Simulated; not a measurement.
# Ge2Pd2, a composed functional: a self-consistent calculation at fixed positions

Program: an electronic-structure code (development build), plane waves with its own PAW datasets. The cell is a known structure type with other elements put in, then strained and with its atoms displaced. It was generated, and needn't be a real material.

## Input

Lengths are in Å, energies in eV and positions fractional. Keys for the starting density, mixing and convergence are left out.

```yaml
crystal:
  lattice:
    - [3.67698, 0.028698, -0.088187]
    - [0.028698, 3.70659, 0.086004]
    - [-0.11217, 0.109393, 4.667188]
  atoms:
    - { symbol: Ge, position: [0.987762, 0.496622, 0.240277] }
    - { symbol: Ge, position: [0.485346, 0.003655, 0.755683] }
    - { symbol: Pd, position: [0.004177, 0.004889, 0.988876] }
    - { symbol: Pd, position: [0.498581, 0.499919, 0.995816] }
kpoints:
  mp_grid: { grid: [5, 5, 4], shift: [0.0, 0.0, 0.0] }
magnetization:
  spin_polarized: false
scf:
  occupations: { method: gaussian, width: 0.0874 }
  lower_state_search: "off"
hamiltonian:
  pseudopotentials: { kind: paw }
  xc: { exchange: r2scan, correlation: pbesol }
basis:
  ecutwfc: 500
```

## Result

- Free energy: -22599.1864 eV per cell, -5649.7966 eV per atom (its zero depends on the PAW datasets)
- Energy extrapolated to zero smearing: -22599.1849 eV per cell
- Valence electrons: 64
- k-points at the start of the run: 51
- Spin: not polarised

Electrons near each atom are the smooth valence density's integral over a sphere (radii in Å: Ge 1.40, Pd 1.40). The spheres may overlap, only waves up to 11 Å⁻¹ are summed, and the values aren't ionic charges.

| Atom | Electrons |
|---|---|
| Ge 1 | 14.21 |
| Ge 2 | 14.36 |
| Pd 3 | 18.49 |
| Pd 4 | 18.53 |

Long-wave Fourier components of the smooth valence density, as its integral over the cell times exp(-iG·r), in electrons:

| h k l | d, Å | Re | Im |
|---|---|---|---|
| 0 0 1 | 4.659 | 30.7 | 1.44 |
| 0 1 0 | 3.703 | -0.01 | -0.89 |
| 1 0 0 | 3.673 | 0.01 | -0.62 |
| 0 1 1 | 2.968 | -0.23 | 19.3 |
| 1 0 -1 | 2.955 | -1.43 | 18.2 |
| 0 1 -1 | 2.835 | -0.30 | -19.5 |
| 1 0 1 | 2.819 | 1.80 | -18.4 |
| 1 1 0 | 2.631 | 3.00 | -2.01 |
| 1 -1 0 | 2.586 | 2.86 | -1.39 |
| 0 0 2 | 2.330 | 1.76 | 1.34 |
| 1 -1 -1 | 2.328 | 16.9 | -0.86 |
| 1 1 -1 | 2.292 | 17.2 | -1.33 |
| 1 1 1 | 2.290 | 16.8 | 0.32 |
| 1 -1 1 | 2.199 | 16.6 | 0.88 |

This state isn't known to be the ground state.
